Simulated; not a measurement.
# I6ErCs2, PBE: a self-consistent calculation at fixed positions

Program: an electronic-structure code (development build), plane waves with its own PAW datasets. The cell is a known structure type with other elements put in, then strained and with its atoms displaced. It was generated, and needn't be a real material.

## Input

Lengths are in Å, energies in eV and positions fractional. Keys for the starting density, mixing and convergence are left out.

```yaml
crystal:
  lattice:
    - [0.01955, 5.865834, 5.828885]
    - [5.853149, 0.017244, 5.831191]
    - [5.860748, 5.875739, 0.009645]
  atoms:
    - { symbol: I, position: [0.752078, 0.238255, 0.230796] }
    - { symbol: I, position: [0.249426, 0.761674, 0.235401] }
    - { symbol: I, position: [0.254917, 0.758406, 0.748494] }
    - { symbol: I, position: [0.752406, 0.242961, 0.762572] }
    - { symbol: I, position: [0.235024, 0.24188, 0.761281] }
    - { symbol: I, position: [0.759617, 0.758127, 0.234184] }
    - { symbol: Er, position: [0.992347, 0.00119, 0.003372] }
    - { symbol: Cs, position: [0.250834, 0.252664, 0.243661] }
    - { symbol: Cs, position: [0.744615, 0.744894, 0.7742] }
kpoints:
  mp_grid: { grid: [3, 3, 3], shift: [0.5, 0.5, 0.0] }
magnetization:
  spin_polarized: false
scf:
  occupations: { method: fermi_dirac }
  lower_state_search: "off"
hamiltonian:
  pseudopotentials: { kind: paw }
  xc: pbe
basis:
  ecutwfc: 420
```

## Result

- Free energy: -68515.4090 eV per cell, -7612.8232 eV per atom (its zero depends on the PAW datasets)
- Energy extrapolated to zero smearing: -68515.0588 eV per cell
- Valence electrons: 142
- k-points at the start of the run: 14
- Spin: not polarised

Electrons near each atom are the smooth valence density's integral over a sphere (radii in Å: I 1.40, Er 1.40, Cs 1.40). The spheres may overlap, only waves up to 11 Å⁻¹ are summed, and the values aren't ionic charges.

| Atom | Electrons |
|---|---|
| I 1 | 15.15 |
| I 2 | 15.11 |
| I 3 | 15.10 |
| I 4 | 15.12 |
| I 5 | 15.12 |
| I 6 | 15.14 |
| Er 7 | 20.19 |
| Cs 8 | 6.67 |
| Cs 9 | 6.67 |

Long-wave Fourier components of the smooth valence density, as its integral over the cell times exp(-iG·r), in electrons:

| h k l | d, Å | Re | Im |
|---|---|---|---|
| 1 1 1 | 6.767 | 25.3 | 0.65 |
| 0 0 1 | 6.752 | 28.0 | -0.32 |
| 0 1 0 | 6.740 | 24.7 | -0.14 |
| 1 0 0 | 6.737 | 21.8 | 0.97 |
| 1 0 1 | 5.862 | 35.7 | 3.21 |
| 0 1 1 | 5.847 | 35.9 | -1.94 |
| 1 1 0 | 5.825 | 35.7 | -0.92 |
| 1 1 2 | 4.149 | 2.01 | -2.52 |
| 2 1 1 | 4.135 | 1.33 | 1.06 |
| 1 2 1 | 4.131 | 2.00 | -3.15 |
| 1 -1 0 | 4.130 | 1.45 | 2.05 |
| 0 1 -1 | 4.130 | 1.77 | 0.35 |
| 1 0 -1 | 4.123 | 1.63 | 3.70 |
| 2 1 2 | 3.538 | 19.1 | 1.18 |

This state isn't known to be the ground state.
